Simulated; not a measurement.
# YB2, r2SCAN: a self-consistent calculation at fixed positions

Program: an electronic-structure code (development build), plane waves with its own PAW datasets. The cell is a known structure type with other elements put in, at an estimated volume. It was generated, and needn't be a real material.

## Input

Lengths are in Å, energies in eV and positions fractional. Keys for the starting density, mixing and convergence are left out.

```yaml
crystal:
  lattice:
    - [0.0, 3.662085, 0.0]
    - [3.662085, 0.0, 0.0]
    - [1.831042, 1.831042, -3.081466]
  atoms:
    - { symbol: "Y", position: [0.0, 0.0, 0.0] }
    - { symbol: B, position: [0.3951, 0.3951, 0.2098] }
    - { symbol: B, position: [0.6049, 0.6049, 0.7902] }
kpoints:
  mp_grid: { grid: [6, 6, 6], shift: [0.0, 0.0, 0.0] }
magnetization:
  spin_polarized: false
scf:
  occupations: { method: fermi_dirac }
  lower_state_search: "off"
hamiltonian:
  pseudopotentials: { kind: paw }
  xc: r2scan
basis:
  ecutwfc: 500
```

## Result

- Free energy: -4170.6855 eV per cell, -1390.2285 eV per atom (its zero depends on the PAW datasets)
- Energy extrapolated to zero smearing: -4170.6665 eV per cell
- Valence electrons: 17
- k-points at the start of the run: 30
- Spin: not polarised

Electrons near each atom are the smooth valence density's integral over a sphere (radii in Å: Y 1.40, B 1.15). The spheres may overlap, only waves up to 11 Å⁻¹ are summed, and the values aren't ionic charges.

| Atom | Electrons |
|---|---|
| Y 1 | 9.05 |
| B 2 | 3.39 |
| B 3 | 3.39 |

Long-wave Fourier components of the smooth valence density, as the integral over the cell of the density times exp(-iG·r), in electrons:

| h k l | d, Å | Re | Im |
|---|---|---|---|
| 0 1 0 | 3.148 | 3.03 | 0.00 |
| 0 1 1 | 3.148 | 3.03 | 0.00 |
| 1 0 0 | 3.148 | 3.03 | 0.00 |
| 1 0 1 | 3.148 | 3.03 | 0.00 |
| 0 0 1 | 3.082 | 6.33 | 0.00 |
| 1 -1 0 | 2.590 | 6.65 | 0.00 |
| 1 1 1 | 2.590 | 6.65 | 0.00 |
| 1 -1 -1 | 1.982 | 3.20 | 0.00 |
| 1 1 0 | 1.982 | 3.20 | 0.00 |
| 1 1 2 | 1.982 | 3.20 | 0.00 |
| 1 -1 1 | 1.982 | 3.20 | 0.00 |
| 0 2 1 | 1.831 | 3.04 | 0.00 |
| 2 0 1 | 1.831 | 3.04 | 0.00 |
| 1 0 -1 | 1.792 | 2.14 | 0.00 |

This state isn't known to be the ground state.
